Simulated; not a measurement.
# H4Se2, r2SCAN: a self-consistent calculation at fixed positions

Program: an electronic-structure code (development build), plane waves with its own PAW datasets. The cell is strained, with displaced atoms. It was generated, and needn't be a real material.

## Input

Lengths are in Å, energies in eV and positions fractional. Keys for the starting density, mixing and convergence are left out.

```yaml
crystal:
  lattice:
    - [-2.902408, -0.01932, 2.925599]
    - [2.919475, -0.072412, 2.942666]
    - [-0.053091, 5.763305, -0.091732]
  atoms:
    - { symbol: H, position: [0.012393, 0.50315, 0.266507] }
    - { symbol: H, position: [0.494361, 0.002758, 0.734547] }
    - { symbol: H, position: [0.990065, 0.486035, 0.758407] }
    - { symbol: H, position: [0.500206, 0.993774, 0.232239] }
    - { symbol: Se, position: [0.019488, 0.993477, 0.997618] }
    - { symbol: Se, position: [0.490691, 0.510637, 0.505187] }
kpoints:
  mp_grid: { grid: [5, 4, 3], shift: [0.5, 0.5, 0.0] }
magnetization:
  spin_polarized: false
scf:
  occupations: { method: fermi_dirac }
  lower_state_search: "off"
hamiltonian:
  pseudopotentials: { kind: paw }
  xc: r2scan
basis:
  ecutwfc: 500
```

## Result

- Free energy: -11012.1510 eV per cell, -1835.3585 eV per atom (its zero depends on the PAW datasets)
- Energy extrapolated to zero smearing: -11012.1218 eV per cell
- Valence electrons: 36
- k-points at the start of the run: 30
- Spin: not polarised

Electrons near each atom are the smooth valence density's integral over a sphere (radii in Å: H 0.66, Se 1.40). The spheres may overlap, only waves up to 11 Å⁻¹ are summed, and the values aren't ionic charges.

| Atom | Electrons |
|---|---|
| H 1 | 0.40 |
| H 2 | 0.41 |
| H 3 | 0.41 |
| H 4 | 0.40 |
| Se 5 | 14.54 |
| Se 6 | 14.55 |

Long-wave Fourier components of the smooth valence density, as the integral over the cell of the density times exp(-iG·r), in electrons:

| h k l | d, Å | Re | Im |
|---|---|---|---|
| 0 0 1 | 5.761 | -0.02 | 0.67 |
| 0 1 0 | 4.143 | 0.02 | 1.35 |
| 1 0 0 | 4.121 | -0.07 | -2.35 |
| 0 1 -1 | 3.421 | 23.2 | -0.10 |
| 1 0 -1 | 3.366 | 22.9 | -0.53 |
| 1 0 1 | 3.337 | 22.8 | -0.93 |
| 0 1 1 | 3.309 | 22.9 | -0.50 |
| 1 1 0 | 2.933 | 19.1 | -1.04 |
| 1 -1 0 | 2.910 | 18.8 | -0.36 |
| 0 0 2 | 2.880 | 18.9 | -0.44 |
| 1 1 -1 | 2.648 | -0.14 | -1.21 |
| 1 -1 1 | 2.617 | 0.01 | -2.38 |
| 1 1 1 | 2.581 | 0.11 | -0.27 |
| 1 -1 -1 | 2.579 | -0.08 | -3.26 |

This state isn't known to be the ground state.
